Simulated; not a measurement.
# Cu2Ca2S2O2, PBE +U: a self-consistent calculation at fixed positions

Program: an electronic-structure code (development build), plane waves with its own PAW datasets. The cell is a known structure type with other elements put in, at an estimated volume. It was generated, and needn't be a real material.

## Input

Lengths are in Å, energies in eV and positions fractional. Keys for the starting density, mixing and convergence are left out.

```yaml
crystal:
  lattice:
    - [1.87739, 3.251734, 0.0]
    - [-1.87739, 3.251734, 0.0]
    - [0.0, 0.0, 11.357712]
  atoms:
    - { symbol: Cu, position: [0.0, 0.0, 0.44016], spin: 1, spin_axis: [1.0, 0.0, 0.0] }
    - { symbol: Cu, position: [0.0, 0.0, 0.94016], spin: 1, spin_axis: [-0.5, 0.86602, 0.0] }
    - { symbol: Ca, position: [0.33333, 0.33334, 0.70707] }
    - { symbol: Ca, position: [0.66667, 0.66666, 0.20707] }
    - { symbol: S, position: [0.66667, 0.66666, 0.52821] }
    - { symbol: S, position: [0.33333, 0.33334, 0.02821] }
    - { symbol: O, position: [0.0, 0.0, 0.2756] }
    - { symbol: O, position: [0.0, 0.0, 0.7756] }
kpoints:
  mp_grid: { grid: [6, 6, 2], shift: [0.0, 0.0, 0.0] }
magnetization:
  noncollinear: true
  spin_orbit: false
scf:
  occupations: { method: fermi_dirac, width: 0.0195 }
hamiltonian:
  pseudopotentials: { kind: paw }
  xc: pbe
  hubbard:
    projectors: all-electron-ortho-atomic
    sites: [{ species: Cu, l: d, u_eff: 3.58 }]
basis:
  ecutwfc: 420
```

## Result

- Free energy: -19828.2750 eV per cell, -2478.5344 eV per atom (its zero depends on the PAW datasets)
- Energy extrapolated to zero smearing: -19828.2707 eV per cell
- Valence electrons: 82
- k-points at the start of the run: 72
- Spin: spinor wavefunctions
- Total spin moment of the cell: about (0.0, 0.0, 0.0) μB

Electrons near each atom are the smooth valence density's integral over a sphere (radii in Å: Cu 1.40, Ca 1.40, S 1.32, O 0.95). The spheres may overlap, only waves up to 11 Å⁻¹ are summed, and the values aren't ionic charges. The spin moments are the program's own, under a smooth weight round each atom that overlaps its neighbours', so an atom can show some of a neighbour's spin and they needn't add up to the total.

| Atom | Electrons | Spin moment (x, y, z), μB |
|---|---|---|
| Cu 1 | 18.81 | 0.03, -0.02, 0.00 |
| Cu 2 | 18.81 | -0.03, 0.02, 0.00 |
| Ca 3 | 8.56 | 0.00, 0.00, 0.00 |
| Ca 4 | 8.56 | 0.00, 0.00, 0.00 |
| S 5 | 5.31 | 0.02, -0.01, 0.00 |
| S 6 | 5.31 | -0.02, 0.01, 0.00 |
| O 7 | 5.65 | 0.02, -0.01, 0.00 |
| O 8 | 5.65 | -0.02, 0.01, 0.00 |

Eigenvalues of the Hubbard occupation matrices (spin and orbital together):

- Cu 1 3d: 0.93 0.94 0.95 0.95 0.96 0.96 0.99 0.99 0.99 0.99
- Cu 2 3d: 0.93 0.94 0.95 0.95 0.96 0.96 0.99 0.99 0.99 0.99

Long-wave Fourier components of the smooth valence density, as its integral over the cell times exp(-iG·r), in electrons:

| h k l | d, Å | Re | Im |
|---|---|---|---|
| 0 0 2 | 5.679 | 9.77 | 15.7 |
| 0 1 0 | 3.252 | 30.6 | 0.00 |
| 1 0 0 | 3.252 | 30.6 | 0.00 |
| 1 1 0 | 3.252 | 30.6 | 0.00 |
| 0 1 1 | 3.126 | 8.85 | -2.08 |
| 0 1 -1 | 3.126 | -8.85 | -2.08 |
| 1 0 1 | 3.126 | 8.85 | -2.08 |
| 1 0 -1 | 3.126 | -8.85 | -2.08 |
| 1 1 1 | 3.126 | -8.85 | 2.08 |
| 1 1 -1 | 3.126 | 8.85 | 2.08 |
| 0 0 4 | 2.839 | 17.7 | 29.6 |
| 0 1 2 | 2.822 | 14.8 | 25.5 |
| 0 1 -2 | 2.822 | 14.8 | -25.5 |
| 1 0 2 | 2.822 | 14.8 | 25.5 |

This state isn't known to be the ground state.
